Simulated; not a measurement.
# F2S2Ce2, r2SCAN: a self-consistent calculation at fixed positions

Program: an electronic-structure code (development build), plane waves with its own PAW datasets. The cell is disordered. It was generated, and needn't be a real material.

## Input

Lengths are in Å, energies in eV and positions fractional. Keys for the starting density, mixing and convergence are left out.

```yaml
crystal:
  lattice:
    - [4.249595, -0.13576, -0.242917]
    - [-0.202278, 5.614971, -0.42006]
    - [-0.276992, 0.342572, 4.642273]
  atoms:
    - { symbol: F, position: [0.385744, 0.196911, 0.50989] }
    - { symbol: F, position: [0.001231, 0.808286, 0.073206] }
    - { symbol: S, position: [0.337322, 0.675154, 0.328167] }
    - { symbol: S, position: [0.751834, 0.461195, 0.551229] }
    - { symbol: Ce, position: [0.879716, 0.959018, 0.562356] }
    - { symbol: Ce, position: [0.465005, 0.26728, 0.018698] }
kpoints:
  mp_grid: { grid: [4, 3, 4], shift: [0.0, 0.5, 0.0] }
magnetization:
  spin_polarized: false
scf:
  occupations: { method: methfessel_paxton, width: 0.2342 }
  lower_state_search: standard
hamiltonian:
  pseudopotentials: { kind: paw }
  xc: r2scan
basis:
  ecutwfc: 500
```

## Result

- Free energy: -16614.2073 eV per cell, -2769.0345 eV per atom (its zero depends on the PAW datasets)
- Energy extrapolated to zero smearing: -16614.2093 eV per cell
- Valence electrons: 50
- k-points at the start of the run: 26
- Spin: not polarised

Electrons near each atom are the smooth valence density's integral over a sphere (radii in Å: F 0.96, S 1.32, Ce 1.40). The spheres may overlap, only waves up to 11 Å⁻¹ are summed, and the values aren't ionic charges.

| Atom | Electrons |
|---|---|
| F 1 | 6.82 |
| F 2 | 6.74 |
| S 3 | 5.49 |
| S 4 | 5.55 |
| Ce 5 | 9.39 |
| Ce 6 | 9.40 |

Long-wave Fourier components of the smooth valence density, as the integral over the cell of the density times exp(-iG·r), in electrons:

| h k l | d, Å | Re | Im |
|---|---|---|---|
| 0 1 0 | 5.623 | 5.13 | -3.51 |
| 0 0 1 | 4.630 | -6.21 | -2.77 |
| 1 0 0 | 4.220 | -2.15 | 0.00 |
| 0 1 -1 | 3.586 | -6.57 | 0.78 |
| 0 1 1 | 3.563 | 2.33 | 4.20 |
| 1 -1 0 | 3.483 | 8.43 | -13.8 |
| 1 0 -1 | 3.321 | 5.92 | -3.35 |
| 1 1 0 | 3.277 | 3.06 | 14.5 |
| 1 0 1 | 2.950 | -1.61 | -1.23 |
| 1 -1 -1 | 2.918 | -0.77 | -5.73 |
| 0 2 0 | 2.811 | -7.98 | 2.21 |
| 1 1 -1 | 2.804 | 0.55 | 6.85 |
| 1 -1 1 | 2.666 | -1.48 | -2.26 |
| 1 1 1 | 2.561 | 4.35 | 2.45 |

This state isn't known to be the ground state. Spin polarisation was switched off, and a magnetic state may lie much lower.
